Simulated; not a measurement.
# Al16As15, r2SCAN: a self-consistent calculation at fixed positions

Program: an electronic-structure code (development build), plane waves with its own PAW datasets. The cell is a crystal's, with a point defect. It was generated, and needn't be a real material.

## Input

Lengths are in Å, energies in eV and positions fractional. Keys for the starting density, mixing and convergence are left out.

```yaml
crystal:
  lattice:
    - [-5.71247952, 5.71247952, 5.71247952]
    - [5.71247952, -5.71247952, 5.71247952]
    - [5.71247952, 5.71247952, -5.71247952]
  atoms:
    - { symbol: Al, position: [0.0, 0.0, 0.0], spin: 0.25 }
    - { symbol: Al, position: [0.0, 0.25, 0.75], spin: 0.25 }
    - { symbol: Al, position: [0.0, 0.5, 0.5] }
    - { symbol: Al, position: [0.0, 0.75, 0.25] }
    - { symbol: Al, position: [0.25, 0.0, 0.75], spin: 0.25 }
    - { symbol: Al, position: [0.25, 0.25, 0.5] }
    - { symbol: Al, position: [0.25, 0.5, 0.25] }
    - { symbol: Al, position: [0.25, 0.75, 0.0] }
    - { symbol: Al, position: [0.5, 0.0, 0.5] }
    - { symbol: Al, position: [0.5, 0.25, 0.25] }
    - { symbol: Al, position: [0.5, 0.5, 0.0] }
    - { symbol: Al, position: [0.5, 0.75, 0.75] }
    - { symbol: Al, position: [0.75, 0.0, 0.25] }
    - { symbol: Al, position: [0.75, 0.25, 0.0] }
    - { symbol: Al, position: [0.75, 0.5, 0.75] }
    - { symbol: Al, position: [0.75, 0.75, 0.5], spin: 0.25 }
    - { symbol: As, position: [0.25, 0.25, 0.25] }
    - { symbol: As, position: [0.25, 0.5, 0.0] }
    - { symbol: As, position: [0.25, 0.75, 0.75] }
    - { symbol: As, position: [0.25, 0.0, 0.5] }
    - { symbol: As, position: [0.5, 0.25, 0.0] }
    - { symbol: As, position: [0.5, 0.5, 0.75] }
    - { symbol: As, position: [0.5, 0.75, 0.5] }
    - { symbol: As, position: [0.5, 0.0, 0.25] }
    - { symbol: As, position: [0.75, 0.25, 0.75] }
    - { symbol: As, position: [0.75, 0.5, 0.5] }
    - { symbol: As, position: [0.75, 0.75, 0.25] }
    - { symbol: As, position: [0.75, 0.0, 0.0] }
    - { symbol: As, position: [0.0, 0.25, 0.5] }
    - { symbol: As, position: [0.0, 0.5, 0.25] }
    - { symbol: As, position: [0.0, 0.75, 0.0] }
kpoints:
  mp_grid: { grid: [3, 3, 3], shift: [0.5, 0.5, 0.5] }
magnetization:
  spin_polarized: true
scf:
  occupations: { method: gaussian, width: 0.0176 }
hamiltonian:
  pseudopotentials: { kind: paw }
  xc: r2scan
basis:
  ecutwfc: 500
total_charge: 2
```

## Result

- Free energy: -81642.8908 eV per cell, -2633.6416 eV per atom (its zero depends on the PAW datasets)
- Energy extrapolated to zero smearing: -81642.8908 eV per cell
- Valence electrons: 271
- k-points at the start of the run: 4
- Spin: collinear

Electrons near each atom are the smooth valence density's integral over a sphere (radii in Å: Al 1.40, As 1.40). The spheres may overlap, only waves up to 11 Å⁻¹ are summed, and the values aren't ionic charges. The spin moments are the program's own, from other spheres that don't overlap.

| Atom | Electrons | Spin moment, μB |
|---|---|---|
| Al 1 | 1.89 | 0.03 |
| Al 2 | 1.89 | 0.03 |
| Al 3 | 2.09 | 0.00 |
| Al 4 | 2.09 | 0.00 |
| Al 5 | 1.89 | 0.03 |
| Al 6 | 2.09 | 0.00 |
| Al 7 | 2.09 | 0.00 |
| Al 8 | 2.09 | 0.00 |
| Al 9 | 2.09 | 0.00 |
| Al 10 | 2.09 | 0.00 |
| Al 11 | 2.09 | 0.00 |
| Al 12 | 2.09 | 0.00 |
| Al 13 | 2.09 | 0.00 |
| Al 14 | 2.09 | 0.00 |
| Al 15 | 2.09 | 0.00 |
| Al 16 | 1.89 | 0.03 |
| As 17 | 14.29 | 0.01 |
| As 18 | 14.29 | 0.01 |
| As 19 | 14.29 | 0.01 |
| As 20 | 14.29 | 0.01 |
| As 21 | 14.29 | 0.01 |
| As 22 | 14.30 | 0.01 |
| As 23 | 14.29 | 0.01 |
| As 24 | 14.30 | 0.01 |
| As 25 | 14.29 | 0.01 |
| As 26 | 14.29 | 0.01 |
| As 27 | 14.29 | 0.01 |
| As 28 | 14.29 | 0.01 |
| As 29 | 14.29 | 0.01 |
| As 30 | 14.30 | 0.01 |
| As 31 | 14.29 | 0.01 |

Long-wave Fourier components of the smooth valence density, as its integral over the cell times exp(-iG·r), in electrons:

| h k l | d, Å | Re | Im |
|---|---|---|---|
| 0 0 1 | 8.079 | 0.00 | -14.2 |
| 0 1 0 | 8.079 | -14.2 | 0.00 |
| 0 1 -1 | 8.079 | 0.00 | 14.2 |
| 1 0 0 | 8.079 | -14.2 | 0.00 |
| 1 0 -1 | 8.079 | 0.00 | 14.2 |
| 1 -1 0 | 8.079 | -14.2 | 0.00 |
| 1 1 -1 | 5.713 | 0.00 | 13.4 |
| 1 -1 1 | 5.713 | 0.00 | -13.4 |
| 1 -1 -1 | 5.713 | 0.00 | 13.4 |
| 0 1 1 | 4.664 | -0.08 | -12.8 |
| 0 1 -2 | 4.664 | 12.8 | -0.08 |
| 0 2 -1 | 4.664 | -0.08 | 12.8 |
| 1 0 1 | 4.664 | -0.08 | -12.8 |
| 1 0 -2 | 4.664 | 12.8 | -0.08 |

This state isn't known to be the ground state.
